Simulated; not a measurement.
# Te4O8, r2SCAN: a self-consistent calculation at fixed positions

Program: an electronic-structure code (development build), plane waves with its own PAW datasets. The cell is strained, with displaced atoms. It was generated, and needn't be a real material.

## Input

Lengths are in Å, energies in eV and positions fractional. Keys for the starting density, mixing and convergence are left out.

```yaml
crystal:
  lattice:
    - [4.874531, -0.004639, -0.095862]
    - [-0.004639, 4.804149, -0.064908]
    - [-0.151803, -0.102785, 7.303336]
  atoms:
    - { symbol: Te, position: [0.022936, 0.990866, 0.005708] }
    - { symbol: Te, position: [0.461805, 0.513511, 0.247412] }
    - { symbol: Te, position: [0.984791, 0.975567, 0.479367] }
    - { symbol: Te, position: [0.525006, 0.468922, 0.746055] }
    - { symbol: O, position: [0.183887, 0.214961, 0.201094] }
    - { symbol: O, position: [0.269019, 0.692447, 0.452778] }
    - { symbol: O, position: [0.828338, 0.761483, 0.742749] }
    - { symbol: O, position: [0.75196, 0.323146, 0.958202] }
    - { symbol: O, position: [0.7079, 0.283074, 0.526198] }
    - { symbol: O, position: [0.759481, 0.829604, 0.281363] }
    - { symbol: O, position: [0.304565, 0.737465, 0.038263] }
    - { symbol: O, position: [0.240935, 0.170388, 0.780153] }
kpoints:
  mp_grid: { grid: [4, 4, 3], shift: [0.0, 0.5, 0.5] }
magnetization:
  spin_polarized: false
scf:
  occupations: { method: fermi_dirac, width: 0.0371 }
  lower_state_search: "off"
hamiltonian:
  pseudopotentials: { kind: paw }
  xc: r2scan
basis:
  ecutwfc: 500
```

## Result

- Free energy: -32516.4553 eV per cell, -2709.7046 eV per atom (its zero depends on the PAW datasets)
- Energy extrapolated to zero smearing: -32516.4553 eV per cell
- Valence electrons: 112
- k-points at the start of the run: 24
- Spin: not polarised

Electrons near each atom are the smooth valence density's integral over a sphere (radii in Å: Te 1.40, O 0.95). The spheres may overlap, only waves up to 11 Å⁻¹ are summed, and the values aren't ionic charges.

| Atom | Electrons |
|---|---|
| Te 1 | 14.50 |
| Te 2 | 14.26 |
| Te 3 | 14.32 |
| Te 4 | 14.23 |
| O 5 | 5.85 |
| O 6 | 5.79 |
| O 7 | 5.65 |
| O 8 | 5.71 |
| O 9 | 5.72 |
| O 10 | 5.79 |
| O 11 | 5.85 |
| O 12 | 5.68 |

Long-wave Fourier components of the smooth valence density, as its integral over the cell times exp(-iG·r), in electrons:

| h k l | d, Å | Re | Im |
|---|---|---|---|
| 0 0 1 | 7.297 | 1.42 | -2.53 |
| 1 0 0 | 4.872 | 1.90 | -1.53 |
| 0 1 0 | 4.803 | 1.03 | 1.61 |
| 1 0 -1 | 4.130 | 8.96 | -4.84 |
| 0 1 -1 | 4.064 | -6.13 | -1.00 |
| 1 0 1 | 3.978 | -6.95 | -7.10 |
| 0 1 1 | 3.962 | 7.58 | -6.01 |
| 0 0 2 | 3.648 | -1.08 | 2.85 |
| 1 -1 0 | 3.425 | 39.6 | -3.98 |
| 1 1 0 | 3.415 | 42.2 | 1.27 |
| 1 1 -1 | 3.152 | -2.88 | -6.90 |
| 1 -1 -1 | 3.111 | -13.5 | -0.36 |
| 1 -1 1 | 3.090 | 15.0 | -2.99 |
| 1 1 1 | 3.038 | 0.38 | -11.4 |

This state isn't known to be the ground state.
